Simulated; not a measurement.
# LaMgF3, r2SCAN: a self-consistent calculation at fixed positions

Program: an electronic-structure code (development build), plane waves with its own PAW datasets. The cell is a known structure type with other elements put in, at an estimated volume. It was generated, and needn't be a real material.

## Input

Lengths are in Å, energies in eV and positions fractional. Keys for the starting density, mixing and convergence are left out.

```yaml
crystal:
  lattice:
    - [3.963958, 0.0, 0.0]
    - [0.0, 3.963958, 0.0]
    - [0.0, 0.0, 3.963958]
  atoms:
    - { symbol: La, position: [0.5, 0.5, 0.5] }
    - { symbol: Mg, position: [0.0, 0.0, 0.0] }
    - { symbol: F, position: [0.5, 0.0, 0.0] }
    - { symbol: F, position: [0.0, 0.5, 0.0] }
    - { symbol: F, position: [0.0, 0.0, 0.5] }
kpoints:
  mp_grid: { grid: [5, 5, 5], shift: [0.5, 0.5, 0.5] }
magnetization:
  spin_polarized: false
scf:
  occupations: { method: fermi_dirac }
  lower_state_search: "off"
hamiltonian:
  pseudopotentials: { kind: paw }
  xc: r2scan
basis:
  ecutwfc: 500
```

## Result

- Free energy: -10625.7448 eV per cell, -2125.1490 eV per atom (its zero depends on the PAW datasets)
- Energy extrapolated to zero smearing: -10625.7062 eV per cell
- Valence electrons: 42
- k-points at the start of the run: 10
- Spin: not polarised

Electrons near each atom are the smooth valence density's integral over a sphere (radii in Å: La 1.40, Mg 1.40, F 0.96). The spheres may overlap, only waves up to 11 Å⁻¹ are summed, and the values aren't ionic charges.

| Atom | Electrons |
|---|---|
| La 1 | 8.41 |
| Mg 2 | 10.00 |
| F 3 | 6.80 |
| F 4 | 6.80 |
| F 5 | 6.80 |

Long-wave Fourier components of the smooth valence density, as its integral over the cell times exp(-iG·r), in electrons:

| h k l | d, Å | Re | Im |
|---|---|---|---|
| 0 0 1 | 3.964 | 7.91 | 0.00 |
| 0 1 0 | 3.964 | 7.91 | 0.00 |
| 1 0 0 | 3.964 | 7.91 | 0.00 |
| 0 1 1 | 2.803 | 5.12 | 0.00 |
| 0 1 -1 | 2.803 | 5.12 | 0.00 |
| 1 0 1 | 2.803 | 5.12 | 0.00 |
| 1 0 -1 | 2.803 | 5.12 | 0.00 |
| 1 1 0 | 2.803 | 5.12 | 0.00 |
| 1 -1 0 | 2.803 | 5.12 | 0.00 |
| 1 1 1 | 2.289 | -9.55 | 0.00 |
| 1 1 -1 | 2.289 | -9.55 | 0.00 |
| 1 -1 1 | 2.289 | -9.55 | 0.00 |
| 1 -1 -1 | 2.289 | -9.55 | 0.00 |
| 0 0 2 | 1.982 | 19.3 | 0.00 |

This state isn't known to be the ground state.
